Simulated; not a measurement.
# Si2ThOs2, PBE: a self-consistent calculation at fixed positions

Program: an electronic-structure code (development build), plane waves with its own PAW datasets. The cell is disordered. It was generated, and needn't be a real material.

## Input

Lengths are in Å, energies in eV and positions fractional. Keys for the starting density, mixing and convergence are left out.

```yaml
crystal:
  lattice:
    - [4.391804, -0.512374, 0.197665]
    - [0.430227, 4.760562, -0.326709]
    - [-0.183311, 0.554762, 4.400282]
  atoms:
    - { symbol: Si, position: [0.918133, 0.601618, 0.533037] }
    - { symbol: Si, position: [0.924869, 0.452857, 0.02147] }
    - { symbol: Th, position: [0.436715, 0.787515, 0.157852] }
    - { symbol: Os, position: [0.424566, 0.33343, 0.713733] }
    - { symbol: Os, position: [0.949583, 0.106743, 0.444845] }
kpoints:
  mp_grid: { grid: [4, 4, 4], shift: [0.0, 0.0, 0.0] }
magnetization:
  spin_polarized: false
scf:
  occupations: { method: tetrahedron }
  lower_state_search: "off"
hamiltonian:
  pseudopotentials: { kind: paw }
  xc: pbe
basis:
  ecutwfc: 420
```

## Result

- Free energy: -37273.4904 eV per cell, -7454.6981 eV per atom (its zero depends on the PAW datasets)
- Valence electrons: 52
- k-points at the start of the run: 36
- Spin: not polarised

Electrons near each atom are the smooth valence density's integral over a sphere (radii in Å: Si 1.40, Th 1.40, Os 1.40). The spheres may overlap, only waves up to 11 Å⁻¹ are summed, and the values aren't ionic charges.

| Atom | Electrons |
|---|---|
| Si 1 | 4.07 |
| Si 2 | 3.88 |
| Th 3 | 8.70 |
| Os 4 | 14.83 |
| Os 5 | 15.00 |

Long-wave Fourier components of the smooth valence density, as its integral over the cell times exp(-iG·r), in electrons:

| h k l | d, Å | Re | Im |
|---|---|---|---|
| 0 1 0 | 4.782 | 1.00 | -10.8 |
| 0 0 1 | 4.433 | -10.4 | 2.08 |
| 1 0 0 | 4.424 | -1.66 | -2.30 |
| 0 1 1 | 3.340 | 3.90 | 0.47 |
| 1 -1 0 | 3.295 | 9.35 | 5.08 |
| 1 1 0 | 3.203 | 8.17 | 1.37 |
| 0 1 -1 | 3.169 | -15.0 | 16.7 |
| 1 0 -1 | 3.146 | -12.5 | 5.35 |
| 1 0 1 | 3.116 | -4.74 | -10.8 |
| 1 -1 -1 | 2.701 | -15.7 | -10.1 |
| 1 1 1 | 2.631 | -17.4 | -3.77 |
| 1 -1 1 | 2.591 | 1.46 | 2.73 |
| 1 1 -1 | 2.562 | 4.13 | 1.34 |
| 0 2 0 | 2.391 | -3.21 | 0.02 |

This state isn't known to be the ground state.
